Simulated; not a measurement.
# ScMg2P2, Hartree-Fock: a self-consistent calculation at fixed positions

Program: an electronic-structure code (development build), plane waves with its own PAW datasets. The cell is a known structure type with other elements put in, then strained and with its atoms displaced. It was generated, and needn't be a real material.

## Input

Lengths are in Å, energies in eV and positions fractional. Keys for the starting density, mixing and convergence are left out.

```yaml
crystal:
  lattice:
    - [2.02101, 3.515826, -0.002263]
    - [-2.030608, 3.521368, -0.003389]
    - [0.00185, -0.005361, 6.661175]
  atoms:
    - { symbol: Sc, position: [0.912244, 0.050631, 0.022042] }
    - { symbol: Mg, position: [0.38756, 0.262778, 0.619529] }
    - { symbol: Mg, position: [0.635602, 0.658231, 0.361722] }
    - { symbol: P, position: [0.361345, 0.341755, 0.25509] }
    - { symbol: P, position: [0.663135, 0.683285, 0.769702] }
kpoints:
  mp_grid: { grid: [3, 3, 2], shift: [0, 0, 0] }
magnetization:
  spin_polarized: false
scf:
  occupations: { method: fermi_dirac, width: 0.0161 }
hamiltonian:
  pseudopotentials: { kind: paw }
  xc: hf
basis:
  ecutwfc: 420
```

## Result

The hybrid ran on the mesh above. Its free energy and density were then corrected to a 5×5×3 mesh, by adding the change that a PBE run showed between the two meshes.

- Free energy: -7429.3803 eV per cell, -1485.8761 eV per atom (its zero depends on the PAW datasets)
- Valence electrons: 41
- k-points at the start of the run: 10
- Spin: not polarised

Electrons near each atom are the smooth valence density's integral over a sphere (radii in Å: Sc 1.40, Mg 1.40, P 1.39). The spheres may overlap, only waves up to 11 Å⁻¹ are summed, and the values aren't ionic charges.

| Atom | Electrons |
|---|---|
| Sc 1 | 9.21 |
| Mg 2 | 9.24 |
| Mg 3 | 9.33 |
| P 4 | 4.96 |
| P 5 | 4.76 |

Long-wave Fourier components of the smooth valence density, as its integral over the cell times exp(-iG·r), in electrons:

| h k l | d, Å | Re | Im |
|---|---|---|---|
| 0 0 1 | 6.661 | -2.75 | -2.06 |
| 1 1 0 | 3.519 | -1.94 | 0.82 |
| 0 1 0 | 3.515 | -0.56 | -3.16 |
| 1 0 0 | 3.507 | -7.86 | 4.70 |
| 0 0 2 | 3.331 | 0.92 | -1.17 |
| 1 1 -1 | 3.113 | 15.7 | 4.24 |
| 0 1 -1 | 3.111 | 3.15 | -2.46 |
| 1 1 1 | 3.109 | 4.79 | -1.46 |
| 0 1 1 | 3.107 | 14.4 | 1.75 |
| 1 0 -1 | 3.104 | 7.72 | 4.09 |
| 1 0 1 | 3.103 | 16.8 | 2.96 |
| 1 1 -2 | 2.421 | -6.17 | 1.74 |
| 0 1 -2 | 2.419 | 18.1 | 1.54 |
| 1 1 2 | 2.417 | 17.0 | 2.95 |

This state isn't known to be the ground state.
